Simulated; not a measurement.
# TiCs2Cl5F, PBE: a self-consistent calculation at fixed positions

Program: an electronic-structure code (development build), plane waves with its own PAW datasets. The cell is a crystal's, with a point defect. It was generated, and needn't be a real material.

## Input

Lengths are in Å, energies in eV and positions fractional. Keys for the starting density, mixing and convergence are left out.

```yaml
crystal:
  lattice:
    - [0.274865, 5.149695, 5.275809]
    - [5.361661, 0.145874, 5.4048]
    - [5.213528, 5.130553, 0.294007]
  atoms:
    - { symbol: Ti, position: [0.039044, 0.989717, 0.970562] }
    - { symbol: Cs, position: [0.259575, 0.294649, 0.231286] }
    - { symbol: Cs, position: [0.718475, 0.702188, 0.81334] }
    - { symbol: Cl, position: [0.777835, 0.265478, 0.19191] }
    - { symbol: F, position: [0.228773, 0.755477, 0.238236] }
    - { symbol: Cl, position: [0.224182, 0.788711, 0.775876] }
    - { symbol: Cl, position: [0.752581, 0.262474, 0.758272] }
    - { symbol: Cl, position: [0.213865, 0.202858, 0.825095] }
    - { symbol: Cl, position: [0.778843, 0.756649, 0.229177] }
kpoints:
  mp_grid: { grid: [3, 3, 3], shift: [0.5, 0.0, 0.5] }
magnetization:
  spin_polarized: false
scf:
  occupations: { method: fermi_dirac }
  lower_state_search: "off"
hamiltonian:
  pseudopotentials: { kind: paw }
  xc: pbe
basis:
  ecutwfc: 420
```

## Result

- Free energy: -20060.4216 eV per cell, -2228.9357 eV per atom (its zero depends on the PAW datasets)
- Energy extrapolated to zero smearing: -20060.4215 eV per cell
- Valence electrons: 72
- k-points at the start of the run: 14
- Spin: not polarised

Electrons near each atom are the smooth valence density's integral over a sphere (radii in Å: Ti 1.40, Cs 1.40, Cl 1.28, F 0.96). The spheres may overlap, only waves up to 11 Å⁻¹ are summed, and the values aren't ionic charges.

| Atom | Electrons |
|---|---|
| Ti 1 | 11.26 |
| Cs 2 | 6.69 |
| Cs 3 | 6.71 |
| Cl 4 | 6.24 |
| F 5 | 6.60 |
| Cl 6 | 6.35 |
| Cl 7 | 6.19 |
| Cl 8 | 6.33 |
| Cl 9 | 6.19 |

Long-wave Fourier components of the smooth valence density, as its integral over the cell times exp(-iG·r), in electrons:

| h k l | d, Å | Re | Im |
|---|---|---|---|
| 1 1 1 | 6.202 | 17.3 | -1.01 |
| 0 1 0 | 5.971 | 8.90 | 1.48 |
| 1 0 0 | 5.781 | 13.4 | -2.90 |
| 0 0 1 | 5.753 | 20.2 | -0.01 |
| 1 1 0 | 5.178 | 11.5 | -5.99 |
| 0 1 1 | 5.136 | 10.3 | 3.72 |
| 1 0 1 | 5.064 | 7.80 | -1.24 |
| 1 2 1 | 3.804 | 9.26 | 1.19 |
| 2 1 1 | 3.678 | 6.11 | -3.69 |
| 1 1 2 | 3.648 | 6.39 | -2.40 |
| 0 1 -1 | 3.566 | 5.31 | -3.82 |
| 1 -1 0 | 3.566 | 5.61 | -5.52 |
| 1 0 -1 | 3.507 | 9.63 | -1.90 |
| 2 2 1 | 3.221 | 3.23 | -3.89 |

This state isn't known to be the ground state.
